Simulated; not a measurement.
# Ho4Ni4Sn4, PBE: a self-consistent calculation at fixed positions

Program: an electronic-structure code (development build), plane waves with its own PAW datasets. The cell is a known structure type with other elements put in, at an estimated volume. It was generated, and needn't be a real material.

## Input

Lengths are in Å, energies in eV and positions fractional. Keys for the starting density, mixing and convergence are left out.

```yaml
crystal:
  lattice:
    - [7.08556, 0.0, 0.0]
    - [0.0, 4.447331, 0.0]
    - [0.0, 0.0, 7.612998]
  atoms:
    - { symbol: Ho, position: [0.023, 0.25, 0.195] }
    - { symbol: Ho, position: [0.477, 0.75, 0.695] }
    - { symbol: Ho, position: [0.523, 0.25, 0.305] }
    - { symbol: Ho, position: [0.977, 0.75, 0.805] }
    - { symbol: Ni, position: [0.798, 0.25, 0.589] }
    - { symbol: Ni, position: [0.702, 0.75, 0.089] }
    - { symbol: Ni, position: [0.298, 0.25, 0.911] }
    - { symbol: Ni, position: [0.202, 0.75, 0.411] }
    - { symbol: Sn, position: [0.19, 0.25, 0.573] }
    - { symbol: Sn, position: [0.31, 0.75, 0.073] }
    - { symbol: Sn, position: [0.69, 0.25, 0.927] }
    - { symbol: Sn, position: [0.81, 0.75, 0.427] }
kpoints:
  mp_grid: { grid: [3, 4, 3], shift: [0.0, 0.0, 0.5] }
magnetization:
  spin_polarized: false
scf:
  occupations: { method: gaussian, width: 0.0166 }
  lower_state_search: "off"
hamiltonian:
  pseudopotentials: { kind: paw }
  xc: pbe
basis:
  ecutwfc: 420
```

## Result

- Free energy: -92728.7916 eV per cell, -7727.3993 eV per atom (its zero depends on the PAW datasets)
- Energy extrapolated to zero smearing: -92728.7704 eV per cell
- Valence electrons: 212
- k-points at the start of the run: 12
- Spin: not polarised

Electrons near each atom are the smooth valence density's integral over a sphere (radii in Å: Ho 1.40, Ni 1.38, Sn 1.40). The spheres may overlap, only waves up to 11 Å⁻¹ are summed, and the values aren't ionic charges.

| Atom | Electrons |
|---|---|
| Ho 1 | 19.01 |
| Ho 2 | 19.01 |
| Ho 3 | 19.01 |
| Ho 4 | 19.01 |
| Ni 5 | 17.67 |
| Ni 6 | 17.67 |
| Ni 7 | 17.67 |
| Ni 8 | 17.67 |
| Sn 9 | 12.50 |
| Sn 10 | 12.50 |
| Sn 11 | 12.50 |
| Sn 12 | 12.50 |

Long-wave Fourier components of the smooth valence density, as its integral over the cell times exp(-iG·r), in electrons:

| h k l | d, Å | Re | Im |
|---|---|---|---|
| 1 0 1 | 5.187 | -7.75 | 0.00 |
| 1 0 -1 | 5.187 | -7.75 | 0.00 |
| 0 1 1 | 3.840 | -9.61 | 0.00 |
| 0 1 -1 | 3.840 | 9.61 | 0.00 |
| 0 0 2 | 3.807 | 1.87 | 0.00 |
| 2 0 0 | 3.543 | -18.0 | 0.00 |
| 1 1 1 | 3.376 | -19.5 | 0.00 |
| 1 1 -1 | 3.376 | -19.5 | 0.00 |
| 1 -1 1 | 3.376 | 19.5 | 0.00 |
| 1 -1 -1 | 3.376 | 19.5 | 0.00 |
| 1 0 2 | 3.353 | 17.5 | 0.00 |
| 1 0 -2 | 3.353 | -17.5 | 0.00 |
| 2 0 1 | 3.212 | -21.7 | 0.00 |
| 2 0 -1 | 3.212 | 21.7 | 0.00 |

This state isn't known to be the ground state.
